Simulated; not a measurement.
# Ag2Sc2F4, PBE: a self-consistent calculation at fixed positions

Program: an electronic-structure code (development build), plane waves with its own PAW datasets. The cell is a known structure type with other elements put in, then strained and with its atoms displaced. It was generated, and needn't be a real material.

## Input

Lengths are in Å, energies in eV and positions fractional. Keys for the starting density, mixing and convergence are left out.

```yaml
crystal:
  lattice:
    - [1.691502, 2.929923, -0.023094]
    - [-1.66705, 2.915805, -0.017139]
    - [-0.022812, -0.088993, 12.773259]
  atoms:
    - { symbol: Ag, position: [0.245813, 0.372539, 0.265976] }
    - { symbol: Ag, position: [0.640227, 0.660519, 0.751142] }
    - { symbol: Sc, position: [0.956721, 0.120903, 0.00453] }
    - { symbol: Sc, position: [0.967501, 0.007679, 0.499479] }
    - { symbol: F, position: [0.302729, 0.326975, 0.079529] }
    - { symbol: F, position: [0.733248, 0.562572, 0.5893] }
    - { symbol: F, position: [0.390171, 0.315358, 0.414484] }
    - { symbol: F, position: [0.652806, 0.641956, 0.907704] }
kpoints:
  mp_grid: { grid: [6, 6, 2], shift: [0.5, 0.0, 0.0] }
magnetization:
  spin_polarized: false
scf:
  occupations: { method: cold, width: 0.023 }
  lower_state_search: "off"
hamiltonian:
  pseudopotentials: { kind: paw }
  xc: pbe
basis:
  ecutwfc: 420
```

## Result

- Free energy: -22687.3256 eV per cell, -2835.9157 eV per atom (its zero depends on the PAW datasets)
- Energy extrapolated to zero smearing: -22687.3251 eV per cell
- Valence electrons: 88
- k-points at the start of the run: 36
- Spin: not polarised

Electrons near each atom are the smooth valence density's integral over a sphere (radii in Å: Ag 1.40, Sc 1.40, F 0.96). The spheres may overlap, only waves up to 11 Å⁻¹ are summed, and the values aren't ionic charges.

| Atom | Electrons |
|---|---|
| Ag 1 | 18.12 |
| Ag 2 | 18.14 |
| Sc 3 | 10.03 |
| Sc 4 | 9.85 |
| F 5 | 6.77 |
| F 6 | 6.76 |
| F 7 | 6.81 |
| F 8 | 6.78 |

Long-wave Fourier components of the smooth valence density, as its integral over the cell times exp(-iG·r), in electrons:

| h k l | d, Å | Re | Im |
|---|---|---|---|
| 0 0 1 | 12.772 | -1.67 | 0.36 |
| 0 0 2 | 6.386 | -3.34 | 3.53 |
| 0 0 3 | 4.257 | 4.51 | -1.56 |
| 0 0 4 | 3.193 | 26.3 | -6.91 |
| 1 1 0 | 2.923 | -9.58 | -6.63 |
| 1 0 0 | 2.923 | -5.02 | 1.40 |
| 0 1 0 | 2.902 | -17.5 | -6.38 |
| 1 1 -1 | 2.857 | -31.2 | -11.5 |
| 1 0 -1 | 2.855 | 30.4 | 6.65 |
| 1 0 1 | 2.843 | -30.8 | -7.93 |
| 1 1 1 | 2.840 | 27.8 | 0.13 |
| 0 1 -1 | 2.832 | 27.1 | -0.73 |
| 0 1 1 | 2.827 | -26.8 | -1.49 |
| 1 1 -2 | 2.671 | 21.5 | 1.97 |

This state isn't known to be the ground state.
